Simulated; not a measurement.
# Ru2Ti2, PBEsol +U with spin-orbit coupling: a self-consistent calculation at fixed positions

Program: an electronic-structure code (development build), plane waves with its own PAW datasets. The cell is strained, with displaced atoms. It was generated, and needn't be a real material.

## Input

Lengths are in Å, energies in eV and positions fractional. Keys for the starting density, mixing and convergence are left out.

```yaml
crystal:
  lattice:
    - [5.892402, 0.080841, -0.131823]
    - [0.04042, 3.007597, 0.01437]
    - [-0.065911, 0.01437, 3.054724]
  atoms:
    - { symbol: Ru, position: [0.001045, 0.05836, 0.970835], spin: 2, spin_axis: [0.99966, 0.01371, -0.02236] }
    - { symbol: Ru, position: [0.51498, 0.001322, 0.012431], spin: 2, spin_axis: [0.99966, 0.01371, -0.02236] }
    - { symbol: Ti, position: [0.242388, 0.488675, 0.517496], spin: 1, spin_axis: [0.99966, 0.01371, -0.02236] }
    - { symbol: Ti, position: [0.742001, 0.47289, 0.540918], spin: 1, spin_axis: [0.99966, 0.01371, -0.02236] }
kpoints:
  mp_grid: { grid: [3, 6, 6], shift: [0.5, 0.5, 0.0] }
magnetization:
  noncollinear: true
  spin_orbit: true
scf:
  occupations: { method: fermi_dirac, width: 0.0681 }
hamiltonian:
  pseudopotentials: { kind: paw_fr }
  xc: pbesol
  hubbard:
    projectors: all-electron-ortho-atomic
    sites:
      - { species: Ru, l: d, u_eff: 1.15 }
      - { species: Ti, l: d, u_eff: 6.15 }
basis:
  ecutwfc: 420
```

## Result

- Free energy: -16572.1442 eV per cell, -4143.0360 eV per atom (its zero depends on the PAW datasets)
- Energy extrapolated to zero smearing: -16572.1354 eV per cell
- Valence electrons: 56
- k-points at the start of the run: 108
- Spin: spinor wavefunctions
- Total spin moment of the cell: about (0.1, 0.0, -0.3) μB

Electrons near each atom are the smooth valence density's integral over a sphere (radii in Å: Ru 1.40, Ti 1.40). The spheres may overlap, only waves up to 11 Å⁻¹ are summed, and the values aren't ionic charges. The spin moments are the program's own, under a smooth weight round each atom that overlaps its neighbours', so an atom can show some of a neighbour's spin and they needn't add up to the total.

| Atom | Electrons | Spin moment (x, y, z), μB |
|---|---|---|
| Ru 1 | 15.69 | -0.05, 0.04, 0.24 |
| Ru 2 | 15.63 | -0.04, 0.03, 0.20 |
| Ti 3 | 11.32 | 0.10, -0.08, -0.56 |
| Ti 4 | 11.55 | 0.03, -0.02, -0.13 |

Eigenvalues of the Hubbard occupation matrices (spin and orbital together):

- Ru 1 4d: 0.65 0.65 0.71 0.73 0.75 0.78 0.79 0.84 0.84 0.85
- Ru 2 4d: 0.63 0.65 0.69 0.72 0.79 0.80 0.81 0.84 0.85 0.85
- Ti 3 3d: 0.13 0.14 0.16 0.18 0.20 0.21 0.23 0.30 0.35 0.71
- Ti 4 3d: 0.16 0.17 0.18 0.19 0.27 0.27 0.30 0.33 0.34 0.46

Long-wave Fourier components of the smooth valence density, as its integral over the cell times exp(-iG·r), in electrons:

| h k l | d, Å | Re | Im |
|---|---|---|---|
| 1 0 0 | 5.886 | 0.03 | 1.23 |
| 0 0 1 | 3.052 | 5.23 | 3.75 |
| 0 1 0 | 3.007 | 4.43 | -5.38 |
| 2 0 0 | 2.943 | 4.76 | -3.33 |
| 1 0 -1 | 2.760 | 0.82 | -1.35 |
| 1 1 0 | 2.708 | 0.10 | -2.22 |
| 1 0 1 | 2.662 | -0.94 | 3.15 |
| 1 -1 0 | 2.648 | -1.15 | 3.87 |
| 2 0 -1 | 2.167 | 23.0 | 0.91 |
| 0 1 1 | 2.153 | 23.3 | -2.39 |
| 2 1 0 | 2.133 | 22.2 | -1.39 |
| 0 1 -1 | 2.131 | 21.5 | 0.14 |
| 2 -1 0 | 2.075 | 21.7 | 0.80 |
| 2 0 1 | 2.074 | 21.7 | -1.40 |

This state isn't known to be the ground state.
